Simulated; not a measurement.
# SnScPd2, a composed functional: a self-consistent calculation at fixed positions

Program: an electronic-structure code (development build), plane waves with its own PAW datasets. The cell is disordered. It was generated, and needn't be a real material.

## Input

Lengths are in Å, energies in eV and positions fractional. Keys for the starting density, mixing and convergence are left out.

```yaml
crystal:
  lattice:
    - [4.240222, -0.242912, 0.143911]
    - [-0.158324, 3.856714, 0.475695]
    - [-0.573993, -0.390958, 4.683492]
  atoms:
    - { symbol: Sn, position: [0.820428, 0.979697, 0.677743] }
    - { symbol: Sc, position: [0.259016, 0.888351, 0.148197] }
    - { symbol: Pd, position: [0.713409, 0.437674, 0.043117] }
    - { symbol: Pd, position: [0.33825, 0.37332, 0.577016] }
kpoints:
  mp_grid: { grid: [4, 5, 4], shift: [0.5, 0.5, 0.0] }
magnetization:
  spin_polarized: false
scf:
  occupations: { method: fermi_dirac }
  lower_state_search: "off"
hamiltonian:
  pseudopotentials: { kind: paw }
  xc: { exchange: pbe, correlation: pbe }
basis:
  ecutwfc: 420
```

## Result

- Free energy: -22107.7311 eV per cell, -5526.9328 eV per atom (its zero depends on the PAW datasets)
- Energy extrapolated to zero smearing: -22107.6971 eV per cell
- Valence electrons: 61
- k-points at the start of the run: 40
- Spin: not polarised

Electrons near each atom are the smooth valence density's integral over a sphere (radii in Å: Sn 1.40, Sc 1.40, Pd 1.40). The spheres may overlap, only waves up to 11 Å⁻¹ are summed, and the values aren't ionic charges.

| Atom | Electrons |
|---|---|
| Sn 1 | 12.41 |
| Sc 2 | 9.52 |
| Pd 3 | 17.39 |
| Pd 4 | 17.37 |

Long-wave Fourier components of the smooth valence density, as the integral over the cell of the density times exp(-iG·r), in electrons:

| h k l | d, Å | Re | Im |
|---|---|---|---|
| 0 0 1 | 4.715 | 1.42 | 5.98 |
| 1 0 0 | 4.218 | -6.83 | 3.16 |
| 0 1 0 | 3.870 | -6.79 | -8.96 |
| 1 0 -1 | 3.275 | 5.54 | 12.2 |
| 0 1 1 | 3.046 | 1.15 | 7.70 |
| 1 0 1 | 3.027 | -2.88 | 14.2 |
| 1 -1 0 | 2.988 | 9.61 | -6.65 |
| 0 1 -1 | 2.939 | -8.71 | 2.53 |
| 1 1 0 | 2.732 | 9.42 | 4.17 |
| 1 -1 -1 | 2.626 | -2.09 | -28.6 |
| 1 -1 1 | 2.433 | -24.8 | -4.77 |
| 1 1 -1 | 2.390 | 23.2 | -17.3 |
| 0 0 2 | 2.358 | 7.77 | -22.0 |
| 1 1 1 | 2.338 | -6.67 | -22.9 |

This state isn't known to be the ground state.
